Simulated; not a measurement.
# ICu, a composed functional: a self-consistent calculation at fixed positions

Program: an electronic-structure code (development build), plane waves with its own PAW datasets. The cell is a known structure type with other elements put in, at an estimated volume. It was generated, and needn't be a real material.

## Input

Lengths are in Å, energies in eV and positions fractional. Keys for the starting density, mixing and convergence are left out.

```yaml
crystal:
  lattice:
    - [3.764904, 0.0, 0.0]
    - [0.0, 3.764904, 0.0]
    - [0.0, 0.0, 3.764904]
  atoms:
    - { symbol: I, position: [0.0, 0.0, 0.0] }
    - { symbol: Cu, position: [0.5, 0.5, 0.5] }
kpoints:
  mp_grid: { grid: [5, 5, 5], shift: [0.0, 0.0, 0.0] }
magnetization:
  spin_polarized: false
scf:
  occupations: { method: fermi_dirac }
  lower_state_search: "off"
hamiltonian:
  pseudopotentials: { kind: paw }
  xc: { exchange: r2scan, correlation: pbesol }
basis:
  ecutwfc: 500
```

## Result

- Free energy: -14172.5425 eV per cell, -7086.2712 eV per atom (its zero depends on the PAW datasets)
- Energy extrapolated to zero smearing: -14172.5401 eV per cell
- Valence electrons: 36
- k-points at the start of the run: 10
- Spin: not polarised

Electrons near each atom are the smooth valence density's integral over a sphere (radii in Å: I 1.40, Cu 1.40). The spheres may overlap, only waves up to 11 Å⁻¹ are summed, and the values aren't ionic charges.

| Atom | Electrons |
|---|---|
| I 1 | 15.09 |
| Cu 2 | 17.87 |

Long-wave Fourier components of the smooth valence density, as its integral over the cell times exp(-iG·r), in electrons:

| h k l | d, Å | Re | Im |
|---|---|---|---|
| 0 0 1 | 3.765 | -3.83 | 0.00 |
| 0 1 0 | 3.765 | -3.83 | 0.00 |
| 1 0 0 | 3.765 | -3.83 | 0.00 |
| 0 1 1 | 2.662 | 22.8 | 0.00 |
| 0 1 -1 | 2.662 | 22.8 | 0.00 |
| 1 0 1 | 2.662 | 22.8 | 0.00 |
| 1 0 -1 | 2.662 | 22.8 | 0.00 |
| 1 1 0 | 2.662 | 22.8 | 0.00 |
| 1 -1 0 | 2.662 | 22.8 | 0.00 |
| 1 1 1 | 2.174 | -5.12 | 0.00 |
| 1 1 -1 | 2.174 | -5.12 | 0.00 |
| 1 -1 1 | 2.174 | -5.12 | 0.00 |
| 1 -1 -1 | 2.174 | -5.12 | 0.00 |
| 0 0 2 | 1.883 | 16.9 | 0.00 |

This state isn't known to be the ground state.
